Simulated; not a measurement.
# Tl4Hf2S6, PBE: a self-consistent calculation at fixed positions

Program: an electronic-structure code (development build), plane waves with its own PAW datasets. The cell is a slab in vacuum. It was generated, and needn't be a real material.

## Input

Lengths are in Å, energies in eV and positions fractional. Keys for the starting density, mixing and convergence are left out.

```yaml
crystal:
  lattice:
    - [10.72309, 0.0, 0.0]
    - [-1.184126, 7.754881, 0.0]
    - [0.0, 0.0, 18.94067298]
  atoms:
    - { symbol: Tl, position: [0.671051, 0.077212, 0.54805455] }
    - { symbol: Tl, position: [0.349799, 0.927746, 0.45209228] }
    - { symbol: Tl, position: [0.014702, 0.745468, 0.54342727] }
    - { symbol: Tl, position: [0.007304, 0.254527, 0.45012893] }
    - { symbol: Hf, position: [0.356135, 0.41605, 0.55123031] }
    - { symbol: Hf, position: [0.670174, 0.600326, 0.44976395] }
    - { symbol: S, position: [0.183297, 0.133595, 0.54154447] }
    - { symbol: S, position: [0.817831, 0.861857, 0.45402374] }
    - { symbol: S, position: [0.808806, 0.452386, 0.54459101] }
    - { symbol: S, position: [0.230996, 0.555925, 0.45841945] }
    - { symbol: S, position: [0.531372, 0.703093, 0.5423726] }
    - { symbol: S, position: [0.496538, 0.308274, 0.44876969] }
kpoints:
  mp_grid: { grid: [2, 3, 1], shift: [0.0, 0.0, 0.0] }
magnetization:
  spin_polarized: false
scf:
  occupations: { method: fermi_dirac }
  lower_state_search: "off"
hamiltonian:
  pseudopotentials: { kind: paw }
  xc: pbe
efield:
  axis: 3
  dipole_correction: true
  amplitude: -0.196
basis:
  ecutwfc: 420
```

## Result

- Free energy: -82637.1161 eV per cell, -6886.4263 eV per atom (its zero depends on the PAW datasets)
- Energy extrapolated to zero smearing: -82637.1128 eV per cell
- Valence electrons: 140
- k-points at the start of the run: 4
- Spin: not polarised

Electrons near each atom are the smooth valence density's integral over a sphere (radii in Å: Tl 1.40, Hf 1.40, S 1.32). The spheres may overlap, only waves up to 11 Å⁻¹ are summed, and the values aren't ionic charges.

| Atom | Electrons |
|---|---|
| Tl 1 | 11.13 |
| Tl 2 | 11.14 |
| Tl 3 | 11.15 |
| Tl 4 | 11.15 |
| Hf 5 | 23.67 |
| Hf 6 | 23.79 |
| S 7 | 5.19 |
| S 8 | 5.30 |
| S 9 | 5.15 |
| S 10 | 5.18 |
| S 11 | 5.29 |
| S 12 | 5.21 |

Long-wave Fourier components of the smooth valence density, as its integral over the cell times exp(-iG·r), in electrons:

| h k l | d, Å | Re | Im |
|---|---|---|---|
| 0 0 1 | 18.941 | -132 | -0.60 |
| 1 0 0 | 10.600 | -19.7 | 2.07 |
| 0 0 2 | 9.470 | 108 | 1.01 |
| 1 0 1 | 9.250 | 24.7 | -2.44 |
| 1 0 -1 | 9.250 | 12.1 | -1.38 |
| 0 1 0 | 7.755 | -26.7 | 2.18 |
| 0 1 1 | 7.177 | 29.8 | -2.81 |
| 0 1 -1 | 7.177 | 20.5 | -1.74 |
| 1 0 2 | 7.062 | -26.6 | 2.42 |
| 1 0 -2 | 7.062 | -3.15 | 0.52 |
| 1 -1 0 | 6.764 | 31.5 | -0.20 |
| 1 -1 1 | 6.370 | -31.7 | -0.12 |
| 1 -1 -1 | 6.370 | -27.5 | 0.61 |
| 0 0 3 | 6.314 | -74.9 | -1.10 |

This state isn't known to be the ground state.
